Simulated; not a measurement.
# Rh2CaH4, r2SCAN with spin-orbit coupling: a self-consistent calculation at fixed positions

Program: an electronic-structure code (development build), plane waves with its own PAW datasets. The cell is a known structure type with other elements put in, at an estimated volume. It was generated, and needn't be a real material.

## Input

Lengths are in Å, energies in eV and positions fractional. Keys for the starting density, mixing and convergence are left out.

```yaml
crystal:
  lattice:
    - [0.0, 3.639954, 0.0]
    - [3.639954, 0.0, 0.0]
    - [1.819977, 1.819977, -6.001846]
  atoms:
    - { symbol: Rh, position: [0.35, 0.35, 0.3], spin: 1, spin_axis: [0.27869, 0.27869, -0.91906] }
    - { symbol: Rh, position: [0.65, 0.65, 0.7], spin: -1, spin_axis: [0.27869, 0.27869, -0.91906] }
    - { symbol: Ca, position: [0.0, 0.0, 0.0] }
    - { symbol: H, position: [0.15, 0.15, 0.7] }
    - { symbol: H, position: [0.85, 0.85, 0.3] }
    - { symbol: H, position: [0.0, 0.5, 0.0] }
    - { symbol: H, position: [0.5, 0.0, 0.0] }
kpoints:
  mp_grid: { grid: [5, 5, 3], shift: [0.0, 0.0, 0.5] }
magnetization:
  noncollinear: true
  spin_orbit: true
scf:
  occupations: { method: fermi_dirac }
hamiltonian:
  pseudopotentials: { kind: paw_fr }
  xc: r2scan
basis:
  ecutwfc: 500
```

## Result

- Free energy: -14694.6341 eV per cell, -2099.2334 eV per atom (its zero depends on the PAW datasets)
- Energy extrapolated to zero smearing: -14694.5724 eV per cell
- Valence electrons: 48
- k-points at the start of the run: 40
- Spin: spinor wavefunctions
- Total spin moment of the cell: about (0.0, 0.0, 0.0) μB

Electrons near each atom are the smooth valence density's integral over a sphere (radii in Å: Rh 1.40, Ca 1.40, H 0.66). The spheres may overlap, only waves up to 11 Å⁻¹ are summed, and the values aren't ionic charges. The spin moments are the program's own, under a smooth weight round each atom that overlaps its neighbours', so an atom can show some of a neighbour's spin and they needn't add up to the total.

| Atom | Electrons | Spin moment (x, y, z), μB |
|---|---|---|
| Rh 1 | 15.67 | 0.29, 0.29, -0.96 |
| Rh 2 | 15.67 | -0.29, -0.29, 0.96 |
| Ca 3 | 9.21 | 0.00, 0.00, 0.00 |
| H 4 | 0.59 | -0.01, -0.01, 0.03 |
| H 5 | 0.59 | 0.01, 0.01, -0.03 |
| H 6 | 0.68 | 0.00, 0.00, 0.00 |
| H 7 | 0.68 | 0.00, 0.00, 0.00 |

Long-wave Fourier components of the smooth valence density, as its integral over the cell times exp(-iG·r), in electrons:

| h k l | d, Å | Re | Im |
|---|---|---|---|
| 0 0 1 | 6.002 | 0.45 | 0.00 |
| 0 1 0 | 3.483 | -6.72 | 0.00 |
| 0 1 1 | 3.483 | -6.72 | 0.00 |
| 1 0 0 | 3.483 | -6.72 | 0.00 |
| 1 0 1 | 3.483 | -6.72 | 0.00 |
| 0 0 2 | 3.001 | -11.2 | 0.00 |
| 0 1 2 | 2.692 | 22.4 | 0.00 |
| 0 1 -1 | 2.692 | 22.4 | 0.00 |
| 1 0 2 | 2.692 | 22.4 | 0.00 |
| 1 0 -1 | 2.692 | 22.4 | 0.00 |
| 1 1 1 | 2.574 | 23.3 | 0.00 |
| 1 -1 0 | 2.574 | 23.3 | 0.00 |
| 1 1 0 | 2.365 | -2.24 | 0.00 |
| 1 1 2 | 2.365 | -2.24 | 0.00 |

This state isn't known to be the ground state.
